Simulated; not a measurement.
# SrO5GeTe, PBE: a self-consistent calculation at fixed positions

Program: an electronic-structure code (development build), plane waves with its own PAW datasets. The cell is a crystal's, with a point defect. It was generated, and needn't be a real material.

## Input

Lengths are in Å, energies in eV and positions fractional. Keys for the starting density, mixing and convergence are left out.

```yaml
crystal:
  lattice:
    - [2.529007, 4.479726, -0.053999]
    - [-2.503596, 4.465054, -0.006232]
    - [-0.050957, -0.037097, 5.475191]
  atoms:
    - { symbol: Sr, position: [0.999601, 0.997601, 0.996815] }
    - { symbol: O, position: [0.384045, 0.624237, 0.309356] }
    - { symbol: O, position: [0.991144, 0.376915, 0.314766] }
    - { symbol: O, position: [0.629801, 0.988159, 0.311668] }
    - { symbol: O, position: [0.999936, 0.617204, 0.687165] }
    - { symbol: O, position: [0.373501, 0.005879, 0.689821] }
    - { symbol: Ge, position: [0.66717, 0.665483, 0.499439] }
    - { symbol: Te, position: [0.335679, 0.339153, 0.500159] }
kpoints:
  mp_grid: { grid: [4, 4, 4], shift: [0.0, 0.0, 0.0] }
magnetization:
  spin_polarized: false
scf:
  occupations: { method: fermi_dirac, width: 0.1086 }
  lower_state_search: "off"
hamiltonian:
  pseudopotentials: { kind: paw }
  xc: pbe
basis:
  ecutwfc: 420
```

## Result

- Free energy: -17655.9865 eV per cell, -2206.9983 eV per atom (its zero depends on the PAW datasets)
- Energy extrapolated to zero smearing: -17655.9855 eV per cell
- Valence electrons: 70
- k-points at the start of the run: 36
- Spin: not polarised

Electrons near each atom are the smooth valence density's integral over a sphere (radii in Å: Sr 1.40, O 0.95, Ge 1.40, Te 1.40). The spheres may overlap, only waves up to 11 Å⁻¹ are summed, and the values aren't ionic charges.

| Atom | Electrons |
|---|---|
| Sr 1 | 7.97 |
| O 2 | 5.80 |
| O 3 | 5.78 |
| O 4 | 5.79 |
| O 5 | 5.82 |
| O 6 | 5.78 |
| Ge 7 | 14.27 |
| Te 8 | 15.21 |

Long-wave Fourier components of the smooth valence density, as its integral over the cell times exp(-iG·r), in electrons:

| h k l | d, Å | Re | Im |
|---|---|---|---|
| 0 0 1 | 5.474 | -28.2 | -4.98 |
| 1 1 0 | 4.472 | -14.4 | 0.26 |
| 1 0 0 | 4.396 | -5.89 | -3.51 |
| 0 1 0 | 4.375 | -6.24 | 3.57 |
| 1 1 -1 | 3.486 | 19.1 | 4.72 |
| 1 0 -1 | 3.467 | 12.0 | -2.44 |
| 1 1 1 | 3.441 | 17.9 | -4.64 |
| 0 1 1 | 3.434 | 14.0 | 1.93 |
| 0 1 -1 | 3.402 | 18.5 | -4.35 |
| 1 0 1 | 3.390 | 19.4 | 4.19 |
| 0 0 2 | 2.737 | 6.55 | 3.02 |
| 2 1 0 | 2.571 | 11.8 | -3.54 |
| 1 2 0 | 2.559 | 11.8 | 2.25 |
| 1 -1 0 | 2.516 | 9.34 | 3.93 |

This state isn't known to be the ground state.
